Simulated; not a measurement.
# Fe2Ti2O6, PBE +U: a self-consistent calculation at fixed positions

Program: an electronic-structure code (development build), plane waves with its own PAW datasets. The cell matches entry 9000907 of the Crystallography Open Database, at 0.980 times its volume per atom.

## Input

Lengths are in Å, energies in eV and positions fractional. Keys for the starting density, mixing and convergence are left out.

```yaml
crystal:
  lattice:
    - [2.53662069, 1.46451607, 4.67752259]
    - [-2.53662069, 1.46451607, 4.67752259]
    - [0.0, -2.92904207, 4.67752259]
  atoms:
    - { symbol: Fe, position: [0.35605, 0.35605, 0.35605] }
    - { symbol: Fe, position: [0.64395, 0.64395, 0.64395] }
    - { symbol: Ti, position: [0.14676, 0.14676, 0.14676] }
    - { symbol: Ti, position: [0.85324, 0.85324, 0.85324] }
    - { symbol: O, position: [0.56275, 0.95115, 0.22047] }
    - { symbol: O, position: [0.22047, 0.56275, 0.95115] }
    - { symbol: O, position: [0.95115, 0.22047, 0.56275] }
    - { symbol: O, position: [0.43725, 0.04885, 0.77953] }
    - { symbol: O, position: [0.77953, 0.43725, 0.04885] }
    - { symbol: O, position: [0.04885, 0.77953, 0.43725] }
kpoints:
  mp_grid: { grid: [4, 4, 4], shift: [0.0, 0.0, 0.0] }
magnetization:
  spin_polarized: true
scf:
  occupations: { method: fermi_dirac }
hamiltonian:
  pseudopotentials: { kind: paw }
  xc: pbe
  hubbard:
    projectors: all-electron-ortho-atomic
    sites:
      - { species: Fe, l: d, u_eff: 5.12 }
      - { species: Ti, l: d, u_eff: 1.61 }
total_charge: -1
basis:
  ecutwfc: 420
```

## Result

- Free energy: -17353.4985 eV per cell, -1735.3498 eV per atom (its zero depends on the PAW datasets)
- Energy extrapolated to zero smearing: -17353.4562 eV per cell
- Valence electrons: 93
- k-points at the start of the run: 36 (the crystal's symmetry wasn't imposed)
- Spin: collinear
- Total spin moment of the cell: about 7.0 μB

Electrons near each atom are the smooth valence density's integral over a sphere (radii in Å: Fe 1.40, Ti 1.40, O 0.95). The spheres may overlap, only waves up to 11 Å⁻¹ are summed, and the values aren't ionic charges. The spin moments are the program's own, from other spheres that don't overlap.

| Atom | Electrons | Spin moment, μB |
|---|---|---|
| Fe 1 | 15.53 | 3.36 |
| Fe 2 | 15.53 | 3.36 |
| Ti 3 | 12.28 | -0.25 |
| Ti 4 | 12.28 | -0.25 |
| O 5 | 5.82 | 0.05 |
| O 6 | 5.82 | 0.05 |
| O 7 | 5.82 | 0.05 |
| O 8 | 5.82 | 0.05 |
| O 9 | 5.82 | 0.05 |
| O 10 | 5.82 | 0.05 |

Long-wave Fourier components of the smooth valence density, as its integral over the cell times exp(-iG·r), in electrons:

| h k l | d, Å | Re | Im |
|---|---|---|---|
| 1 1 1 | 4.678 | 4.08 | 0.00 |
| 0 0 1 | 4.193 | -3.12 | 0.00 |
| 0 1 0 | 4.193 | -3.14 | 0.00 |
| 1 0 0 | 4.193 | -3.15 | 0.00 |
| 1 0 1 | 3.724 | -13.6 | 0.00 |
| 0 1 1 | 3.724 | -13.6 | 0.00 |
| 1 1 0 | 3.724 | -13.6 | 0.00 |
| 1 1 2 | 2.741 | -28.3 | 0.00 |
| 2 1 1 | 2.741 | -28.4 | 0.00 |
| 1 2 1 | 2.741 | -28.2 | 0.00 |
| 0 1 -1 | 2.537 | 21.4 | 0.00 |
| 1 0 -1 | 2.537 | 21.5 | 0.00 |
| 1 -1 0 | 2.537 | 21.6 | 0.00 |
| 2 1 2 | 2.365 | 1.38 | 0.00 |

This state isn't known to be the ground state.
